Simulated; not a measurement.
# Ca4Au4Pb2, a composed functional: a self-consistent calculation at fixed positions

Program: an electronic-structure code (development build), plane waves with its own PAW datasets. The cell is strained, with displaced atoms. It was generated, and needn't be a real material.

## Input

Lengths are in Å, energies in eV and positions fractional. Keys for the starting density, mixing and convergence are left out.

```yaml
crystal:
  lattice:
    - [8.361524, 0.205936, -0.199667]
    - [0.205936, 8.153069, -0.052542]
    - [-0.095024, -0.025006, 3.986014]
  atoms:
    - { symbol: Ca, position: [0.170751, 0.692994, 0.475542] }
    - { symbol: Ca, position: [0.328724, 0.192767, 0.513708] }
    - { symbol: Ca, position: [0.843137, 0.306415, 0.473443] }
    - { symbol: Ca, position: [0.676565, 0.822586, 0.527259] }
    - { symbol: Au, position: [0.622003, 0.112343, 0.959759] }
    - { symbol: Au, position: [0.880096, 0.620647, 0.007669] }
    - { symbol: Au, position: [0.375915, 0.875548, 0.01103] }
    - { symbol: Au, position: [0.120847, 0.357678, 0.018174] }
    - { symbol: Pb, position: [0.989409, 0.991113, 0.019567] }
    - { symbol: Pb, position: [0.504839, 0.489316, 0.980451] }
kpoints:
  mp_grid: { grid: [1, 2, 3], shift: [0, 0, 0] }
magnetization:
  spin_polarized: false
scf:
  occupations: { method: fermi_dirac }
hamiltonian:
  pseudopotentials: { kind: paw }
  xc: { exchange: pbesol, correlation: pbesol, exx: { coeff: 0.114 } }
basis:
  ecutwfc: 420
```

## Result

The hybrid ran on the mesh above. Its free energy and density were then corrected to a 2×3×5 mesh, by adding the change that a PBEsol run showed between the two meshes.

- Free energy: -82844.3183 eV per cell, -8284.4318 eV per atom (its zero depends on the PAW datasets)
- Valence electrons: 144
- k-points at the start of the run: 4
- Spin: not polarised

Electrons near each atom are the smooth valence density's integral over a sphere (radii in Å: Ca 1.40, Au 1.40, Pb 1.40). The spheres may overlap, only waves up to 11 Å⁻¹ are summed, and the values aren't ionic charges.

| Atom | Electrons |
|---|---|
| Ca 1 | 8.36 |
| Ca 2 | 8.41 |
| Ca 3 | 8.37 |
| Ca 4 | 8.39 |
| Au 5 | 17.82 |
| Au 6 | 17.82 |
| Au 7 | 17.80 |
| Au 8 | 17.84 |
| Pb 9 | 12.00 |
| Pb 10 | 11.96 |

Long-wave Fourier components of the smooth valence density, as its integral over the cell times exp(-iG·r), in electrons:

| h k l | d, Å | Re | Im |
|---|---|---|---|
| 1 0 0 | 8.347 | 1.37 | 0.72 |
| 0 1 0 | 8.145 | 2.96 | -1.14 |
| 1 1 0 | 5.979 | -17.9 | 0.24 |
| 1 -1 0 | 5.691 | -15.3 | 1.06 |
| 2 0 0 | 4.173 | 7.46 | 1.56 |
| 0 2 0 | 4.073 | -0.55 | 3.12 |
| 0 0 1 | 3.982 | 48.9 | -0.16 |
| 2 1 0 | 3.791 | -20.1 | -2.31 |
| 1 2 0 | 3.734 | 17.8 | 5.42 |
| 1 0 -1 | 3.662 | 4.02 | 8.14 |
| 2 -1 0 | 3.642 | 16.7 | 0.51 |
| 0 1 -1 | 3.593 | -0.98 | -2.53 |
| 1 -2 0 | 3.591 | -25.7 | 6.14 |
| 0 1 1 | 3.562 | 2.38 | 2.61 |

This state isn't known to be the ground state.
